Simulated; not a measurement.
# SmRh3B2, PBE: a self-consistent calculation at fixed positions

Program: an electronic-structure code (development build), plane waves with its own PAW datasets. The cell is a slab in vacuum. It was generated, and needn't be a real material.

## Input

Lengths are in Å, energies in eV and positions fractional. Keys for the starting density, mixing and convergence are left out.

```yaml
crystal:
  lattice:
    - [3.132105, 0.0, 0.0]
    - [0.207624, -5.165688, 0.0]
    - [0.0, 0.0, 21.05798673]
  atoms:
    - { symbol: Sm, position: [0.956226, 0.2051, 0.46907574] }
    - { symbol: Rh, position: [0.509677, 0.433619, 0.57190911] }
    - { symbol: Rh, position: [0.42953, 0.689298, 0.46998004] }
    - { symbol: Rh, position: [0.545323, 0.937425, 0.59635268] }
    - { symbol: B, position: [0.014756, 0.722445, 0.40364733] }
    - { symbol: B, position: [0.971202, 0.712087, 0.55488581] }
kpoints:
  mp_grid: { grid: [6, 4, 1], shift: [0.0, 0.5, 0.0] }
magnetization:
  spin_polarized: true
scf:
  occupations: { method: fermi_dirac }
hamiltonian:
  pseudopotentials: { kind: paw }
  xc: pbe
efield:
  axis: 3
  dipole_correction: true
basis:
  ecutwfc: 420
```

## Result

- Free energy: -27762.8132 eV per cell, -4627.1355 eV per atom (its zero depends on the PAW datasets)
- Energy extrapolated to zero smearing: -27762.6496 eV per cell
- Valence electrons: 73
- k-points at the start of the run: 12
- Spin: collinear
- Total spin moment of the cell: about 5.8 μB

Electrons near each atom are the smooth valence density's integral over a sphere (radii in Å: Sm 1.40, Rh 1.40, B 1.15). The spheres may overlap, only waves up to 11 Å⁻¹ are summed, and the values aren't ionic charges. The spin moments are the program's own, from other spheres that don't overlap.

| Atom | Electrons | Spin moment, μB |
|---|---|---|
| Sm 1 | 13.89 | 5.51 |
| Rh 2 | 16.45 | -0.08 |
| Rh 3 | 16.65 | -0.04 |
| Rh 4 | 16.30 | -0.04 |
| B 5 | 2.63 | 0.09 |
| B 6 | 3.10 | 0.00 |

Long-wave Fourier components of the smooth valence density, as its integral over the cell times exp(-iG·r), in electrons:

| h k l | d, Å | Re | Im |
|---|---|---|---|
| 0 0 1 | 21.058 | -66.1 | 10.1 |
| 0 0 2 | 10.529 | 48.0 | -15.6 |
| 0 0 3 | 7.019 | -25.0 | 14.0 |
| 0 0 4 | 5.264 | 4.17 | -5.64 |
| 0 1 0 | 5.166 | -2.70 | 5.51 |
| 0 1 1 | 5.017 | 3.74 | -2.37 |
| 0 1 -1 | 5.017 | 3.38 | -6.66 |
| 0 1 2 | 4.638 | -6.10 | -0.63 |
| 0 1 -2 | 4.638 | -4.97 | 4.72 |
| 0 0 5 | 4.212 | 9.60 | -6.48 |
| 0 1 3 | 4.160 | 8.43 | 1.56 |
| 0 1 -3 | 4.160 | 5.94 | -0.29 |
| 0 1 4 | 3.687 | -9.20 | 0.17 |
| 0 1 -4 | 3.687 | -4.95 | -4.71 |

This state isn't known to be the ground state. An open f shell has many self-consistent states, and a run often ends in a higher one.
